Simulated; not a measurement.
# Se3, HSE06: a self-consistent calculation at fixed positions

Program: an electronic-structure code (development build), plane waves with its own PAW datasets. The cell is a known structure type with other elements put in, at an estimated volume. It was generated, and needn't be a real material.

## Input

Lengths are in Å, energies in eV and positions fractional. Keys for the starting density, mixing and convergence are left out.

```yaml
crystal:
  lattice:
    - [4.067829, 0.0, 0.0]
    - [-2.033914, 3.522844, 0.0]
    - [0.0, 0.0, 5.40521]
  atoms:
    - { symbol: Se, position: [0.7364, 0.0, 0.3333] }
    - { symbol: Se, position: [0.0, 0.7364, 0.66663] }
    - { symbol: Se, position: [0.2636, 0.2636, 0.99997] }
kpoints:
  mp_grid: { grid: [3, 3, 2], shift: [0, 0, 0] }
magnetization:
  spin_polarized: false
scf:
  occupations: { method: fermi_dirac }
hamiltonian:
  pseudopotentials: { kind: paw }
  xc: hse06
basis:
  ecutwfc: 420
```

## Result

The hybrid ran on the mesh above. Its free energy and density were then corrected to a 5×5×4 mesh, by adding the change that a PBE run showed between the two meshes.

- Free energy: -16410.9152 eV per cell, -5470.3051 eV per atom (its zero depends on the PAW datasets)
- Valence electrons: 48
- k-points at the start of the run: 6
- Spin: not polarised

Electrons near each atom are the smooth valence density's integral over a sphere (radii in Å: Se 1.40). The spheres may overlap, only waves up to 11 Å⁻¹ are summed, and the values aren't ionic charges.

| Atom | Electrons |
|---|---|
| Se 1 | 14.75 |
| Se 2 | 14.75 |
| Se 3 | 14.75 |

Long-wave Fourier components of the smooth valence density, as its integral over the cell times exp(-iG·r), in electrons:

| h k l | d, Å | Re | Im |
|---|---|---|---|
| 1 0 0 | 3.523 | 9.74 | 0.00 |
| 1 -1 0 | 3.523 | 9.74 | 0.00 |
| 0 1 0 | 3.523 | 9.74 | 0.00 |
| 0 1 1 | 2.951 | -15.0 | -26.0 |
| 0 1 -1 | 2.951 | 3.39 | -5.89 |
| 1 0 1 | 2.951 | 3.40 | -5.89 |
| 1 0 -1 | 2.951 | -15.0 | -25.9 |
| 1 -1 1 | 2.951 | 30.0 | 0.01 |
| 1 -1 -1 | 2.951 | -6.80 | 0.00 |
| 1 0 2 | 2.144 | -11.7 | -20.3 |
| 1 0 -2 | 2.144 | 2.75 | -4.77 |
| 1 -1 2 | 2.144 | -5.51 | 0.00 |
| 1 -1 -2 | 2.144 | 23.4 | -0.01 |
| 0 1 2 | 2.144 | 2.76 | -4.77 |

This state isn't known to be the ground state.
